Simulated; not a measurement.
# Yb4Rh4In4, PBE: a self-consistent calculation at fixed positions

Program: an electronic-structure code (development build), plane waves with its own PAW datasets. The cell is strained, with displaced atoms. It was generated, and needn't be a real material.

## Input

Lengths are in Å, energies in eV and positions fractional. Keys for the starting density, mixing and convergence are left out.

```yaml
crystal:
  lattice:
    - [6.959138, 0.028652, 0.022083]
    - [0.017123, 4.163217, 0.005043]
    - [0.027058, 0.010338, 8.485079]
  atoms:
    - { symbol: Yb, position: [0.03617, 0.280199, 0.830007] }
    - { symbol: Yb, position: [0.459469, 0.74351, 0.315204] }
    - { symbol: Yb, position: [0.539962, 0.254011, 0.668086] }
    - { symbol: Yb, position: [0.961782, 0.747936, 0.171189] }
    - { symbol: Rh, position: [0.737856, 0.248408, 0.363828] }
    - { symbol: Rh, position: [0.74958, 0.756464, 0.867827] }
    - { symbol: Rh, position: [0.248652, 0.24257, 0.132559] }
    - { symbol: Rh, position: [0.255706, 0.741289, 0.654289] }
    - { symbol: In, position: [0.141805, 0.259845, 0.438724] }
    - { symbol: In, position: [0.353201, 0.748824, 0.939035] }
    - { symbol: In, position: [0.636569, 0.261714, 0.065009] }
    - { symbol: In, position: [0.877321, 0.740964, 0.556871] }
kpoints:
  mp_grid: { grid: [3, 4, 2], shift: [0.0, 0.5, 0.0] }
magnetization:
  spin_polarized: false
scf:
  occupations: { method: fermi_dirac }
  lower_state_search: "off"
hamiltonian:
  pseudopotentials: { kind: paw }
  xc: pbe
basis:
  ecutwfc: 420
```

## Result

- Free energy: -103189.8360 eV per cell, -8599.1530 eV per atom (its zero depends on the PAW datasets)
- Energy extrapolated to zero smearing: -103189.5444 eV per cell
- Valence electrons: 216
- k-points at the start of the run: 12
- Spin: not polarised

Electrons near each atom are the smooth valence density's integral over a sphere (radii in Å: Yb 1.40, Rh 1.40, In 1.40). The spheres may overlap, only waves up to 11 Å⁻¹ are summed, and the values aren't ionic charges.

| Atom | Electrons |
|---|---|
| Yb 1 | 22.13 |
| Yb 2 | 22.12 |
| Yb 3 | 22.10 |
| Yb 4 | 22.11 |
| Rh 5 | 16.34 |
| Rh 6 | 16.31 |
| Rh 7 | 16.38 |
| Rh 8 | 16.38 |
| In 9 | 11.62 |
| In 10 | 11.73 |
| In 11 | 11.68 |
| In 12 | 11.63 |

Long-wave Fourier components of the smooth valence density, as its integral over the cell times exp(-iG·r), in electrons:

| h k l | d, Å | Re | Im |
|---|---|---|---|
| 0 0 1 | 8.485 | 3.31 | -0.64 |
| 1 0 0 | 6.959 | -0.44 | -1.24 |
| 1 0 1 | 5.397 | 13.9 | 0.34 |
| 1 0 -1 | 5.364 | 11.4 | -3.13 |
| 0 0 2 | 4.242 | -25.7 | -1.46 |
| 0 1 0 | 4.163 | -6.52 | 0.35 |
| 0 1 1 | 3.741 | 13.1 | -0.05 |
| 0 1 -1 | 3.734 | -12.9 | 5.98 |
| 1 0 2 | 3.633 | -12.5 | 4.65 |
| 1 0 -2 | 3.612 | 18.8 | 0.66 |
| 1 1 0 | 3.586 | -1.22 | 2.99 |
| 1 -1 0 | 3.560 | -3.97 | -0.69 |
| 2 0 0 | 3.479 | 9.71 | -0.75 |
| 1 1 1 | 3.309 | -16.8 | -4.81 |

This state isn't known to be the ground state.
